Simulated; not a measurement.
# Ge2Br6, a composed functional: a self-consistent calculation at fixed positions

Program: an electronic-structure code (development build), plane waves with its own PAW datasets. The cell is a known structure type with other elements put in, then strained and with its atoms displaced. It was generated, and needn't be a real material.

## Input

Lengths are in Å, energies in eV and positions fractional. Keys for the starting density, mixing and convergence are left out.

```yaml
crystal:
  lattice:
    - [3.87744, 6.654114, 0.011489]
    - [-3.824129, 6.623335, 0.012227]
    - [-0.000419, 0.007771, 4.364132]
  atoms:
    - { symbol: Ge, position: [0.301213, 0.335587, 0.179587] }
    - { symbol: Ge, position: [0.603889, 0.688021, 0.672585] }
    - { symbol: Br, position: [0.385681, 0.832838, 0.209238] }
    - { symbol: Br, position: [0.082118, 0.284277, 0.757697] }
    - { symbol: Br, position: [0.66607, 0.408209, 0.128016] }
    - { symbol: Br, position: [0.603522, 0.067903, 0.705653] }
    - { symbol: Br, position: [0.906002, 0.69083, 0.267161] }
    - { symbol: Br, position: [0.300313, 0.647368, 0.734542] }
kpoints:
  mp_grid: { grid: [3, 3, 4], shift: [0.0, 0.5, 0.0] }
magnetization:
  spin_polarized: false
scf:
  occupations: { method: gaussian, width: 0.0793 }
  lower_state_search: "off"
hamiltonian:
  pseudopotentials: { kind: paw }
  xc: { exchange: r2scan, correlation: pbesol }
basis:
  ecutwfc: 500
```

## Result

- Free energy: -25410.4598 eV per cell, -3176.3075 eV per atom (its zero depends on the PAW datasets)
- Energy extrapolated to zero smearing: -25410.4441 eV per cell
- Valence electrons: 70
- k-points at the start of the run: 19
- Spin: not polarised

Electrons near each atom are the smooth valence density's integral over a sphere (radii in Å: Ge 1.40, Br 1.40). The spheres may overlap, only waves up to 11 Å⁻¹ are summed, and the values aren't ionic charges.

| Atom | Electrons |
|---|---|
| Ge 1 | 12.26 |
| Ge 2 | 12.53 |
| Br 3 | 6.13 |
| Br 4 | 6.03 |
| Br 5 | 6.04 |
| Br 6 | 6.00 |
| Br 7 | 5.99 |
| Br 8 | 6.12 |

Long-wave Fourier components of the smooth valence density, as its integral over the cell times exp(-iG·r), in electrons:

| h k l | d, Å | Re | Im |
|---|---|---|---|
| 1 0 0 | 6.685 | -17.7 | -4.58 |
| 0 1 0 | 6.639 | -14.7 | 4.64 |
| 1 1 0 | 6.638 | -11.1 | -4.86 |
| 0 0 1 | 4.364 | 1.88 | 1.12 |
| 1 -1 0 | 3.851 | 11.5 | 9.02 |
| 2 1 0 | 3.851 | 6.38 | 7.77 |
| 1 2 0 | 3.824 | 14.0 | 7.14 |
| 1 0 1 | 3.657 | -7.97 | -10.3 |
| 1 1 1 | 3.653 | 13.0 | 7.44 |
| 1 0 -1 | 3.652 | 10.4 | -1.91 |
| 0 1 1 | 3.650 | -11.9 | -5.91 |
| 0 1 -1 | 3.643 | 6.35 | -12.9 |
| 1 1 -1 | 3.641 | -10.5 | 1.57 |
| 2 0 0 | 3.342 | -5.24 | -4.35 |

This state isn't known to be the ground state.
